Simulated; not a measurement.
# S4Y4F4, a composed functional: a self-consistent calculation at fixed positions

Program: an electronic-structure code (development build), plane waves with its own PAW datasets. The cell is a known structure type with other elements put in, at an estimated volume. It was generated, and needn't be a real material.

## Input

Lengths are in Å, energies in eV and positions fractional. Keys for the starting density, mixing and convergence are left out.

```yaml
crystal:
  lattice:
    - [9.756308, 0.0, 0.0]
    - [0.0, 6.214823, 0.0]
    - [0.0, 0.0, 4.015914]
  atoms:
    - { symbol: S, position: [0.4216, 0.2332, 0.25] }
    - { symbol: S, position: [0.5784, 0.7668, 0.75] }
    - { symbol: S, position: [0.9216, 0.2668, 0.25] }
    - { symbol: S, position: [0.0784, 0.7332, 0.75] }
    - { symbol: "Y", position: [0.1647, 0.0328, 0.25] }
    - { symbol: "Y", position: [0.8353, 0.9672, 0.75] }
    - { symbol: "Y", position: [0.6647, 0.4672, 0.25] }
    - { symbol: "Y", position: [0.3353, 0.5328, 0.75] }
    - { symbol: F, position: [0.469, 0.096, 0.75] }
    - { symbol: F, position: [0.531, 0.904, 0.25] }
    - { symbol: F, position: [0.969, 0.404, 0.75] }
    - { symbol: F, position: [0.031, 0.596, 0.25] }
kpoints:
  mp_grid: { grid: [2, 3, 5], shift: [0.0, 0.0, 0.0] }
magnetization:
  spin_polarized: false
scf:
  occupations: { method: fermi_dirac, width: 0.1106 }
  lower_state_search: "off"
hamiltonian:
  pseudopotentials: { kind: paw }
  xc: { exchange: r2scan, correlation: pbesol }
basis:
  ecutwfc: 500
```

## Result

- Free energy: -22348.9070 eV per cell, -1862.4089 eV per atom (its zero depends on the PAW datasets)
- Energy extrapolated to zero smearing: -22348.8773 eV per cell
- Valence electrons: 96
- k-points at the start of the run: 12
- Spin: not polarised

Electrons near each atom are the smooth valence density's integral over a sphere (radii in Å: S 1.32, Y 1.40, F 0.96). The spheres may overlap, only waves up to 11 Å⁻¹ are summed, and the values aren't ionic charges.

| Atom | Electrons |
|---|---|
| S 1 | 5.35 |
| S 2 | 5.35 |
| S 3 | 5.35 |
| S 4 | 5.35 |
| Y 5 | 8.72 |
| Y 6 | 8.72 |
| Y 7 | 8.72 |
| Y 8 | 8.72 |
| F 9 | 6.72 |
| F 10 | 6.72 |
| F 11 | 6.72 |
| F 12 | 6.72 |

Long-wave Fourier components of the smooth valence density, as the integral over the cell of the density times exp(-iG·r), in electrons:

| h k l | d, Å | Re | Im |
|---|---|---|---|
| 1 1 0 | 5.242 | -6.56 | 0.00 |
| 1 -1 0 | 5.242 | -6.56 | 0.00 |
| 2 0 0 | 4.878 | 19.3 | 0.00 |
| 2 1 0 | 3.837 | 13.4 | 0.00 |
| 2 -1 0 | 3.837 | -13.4 | 0.00 |
| 0 1 1 | 3.373 | -4.46 | 0.00 |
| 0 1 -1 | 3.373 | 4.46 | 0.00 |
| 1 1 1 | 3.188 | -15.4 | 0.00 |
| 1 1 -1 | 3.188 | 15.4 | 0.00 |
| 1 -1 1 | 3.188 | -15.4 | 0.00 |
| 1 -1 -1 | 3.188 | 15.4 | 0.00 |
| 0 2 0 | 3.107 | 17.1 | 0.00 |
| 2 0 1 | 3.100 | -18.1 | 0.00 |
| 2 0 -1 | 3.100 | 18.1 | 0.00 |

This state isn't known to be the ground state.
